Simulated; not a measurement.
# Te4Pb2Ge, a composed functional: a self-consistent calculation at fixed positions

Program: an electronic-structure code (development build), plane waves with its own PAW datasets. The cell is a known structure type with other elements put in, at an estimated volume. It was generated, and needn't be a real material.

## Input

Lengths are in Å, energies in eV and positions fractional. Keys for the starting density, mixing and convergence are left out.

```yaml
crystal:
  lattice:
    - [4.281036, 0.0, 0.0]
    - [-2.140518, 3.707487, 0.0]
    - [-2.140518, 1.235829, 13.069832]
  atoms:
    - { symbol: Te, position: [0.289, 0.711, 0.867] }
    - { symbol: Te, position: [0.711, 0.289, 0.133] }
    - { symbol: Pb, position: [0.425, 0.575, 0.275] }
    - { symbol: Pb, position: [0.575, 0.425, 0.725] }
    - { symbol: Ge, position: [0.0, 0.0, 0.0] }
    - { symbol: Te, position: [0.136, 0.864, 0.408] }
    - { symbol: Te, position: [0.864, 0.136, 0.592] }
kpoints:
  mp_grid: { grid: [3, 3, 1], shift: [0, 0, 0] }
magnetization:
  spin_polarized: false
scf:
  occupations: { method: fermi_dirac }
hamiltonian:
  pseudopotentials: { kind: paw }
  xc: { preset: r2scan0, exx: 0.382 }
basis:
  ecutwfc: 500
```

## Result

The hybrid ran on the mesh above. Its free energy and density were then corrected to a 5×5×2 mesh, by adding the change that an r2SCAN run showed between the two meshes.

- Free energy: -56114.9035 eV per cell, -8016.4148 eV per atom (its zero depends on the PAW datasets)
- Valence electrons: 106
- k-points at the start of the run: 4
- Spin: not polarised

Electrons near each atom are the smooth valence density's integral over a sphere (radii in Å: Te 1.40, Pb 1.40, Ge 1.40). The spheres may overlap, only waves up to 11 Å⁻¹ are summed, and the values aren't ionic charges.

| Atom | Electrons |
|---|---|
| Te 1 | 14.13 |
| Te 2 | 14.13 |
| Pb 3 | 11.95 |
| Pb 4 | 11.95 |
| Ge 5 | 12.48 |
| Te 6 | 14.05 |
| Te 7 | 14.05 |

Long-wave Fourier components of the smooth valence density, as its integral over the cell times exp(-iG·r), in electrons:

| h k l | d, Å | Re | Im |
|---|---|---|---|
| 0 0 1 | 13.070 | 4.25 | 0.00 |
| 0 0 2 | 6.535 | -1.53 | 0.00 |
| 0 0 3 | 4.357 | 4.91 | 0.00 |
| 0 1 0 | 3.691 | 3.73 | 0.00 |
| 1 0 0 | 3.691 | 3.73 | 0.00 |
| 1 -1 -1 | 3.691 | 3.70 | 0.00 |
| 0 1 1 | 3.643 | -1.28 | 0.00 |
| 1 0 -1 | 3.643 | -1.28 | 0.00 |
| 1 -1 0 | 3.643 | -1.29 | 0.00 |
| 0 1 -1 | 3.468 | -3.47 | 0.00 |
| 1 0 1 | 3.468 | -3.47 | 0.00 |
| 1 -1 -2 | 3.468 | -3.47 | 0.00 |
| 0 1 2 | 3.352 | -6.26 | 0.00 |
| 1 0 -2 | 3.352 | -6.26 | 0.00 |

This state isn't known to be the ground state.
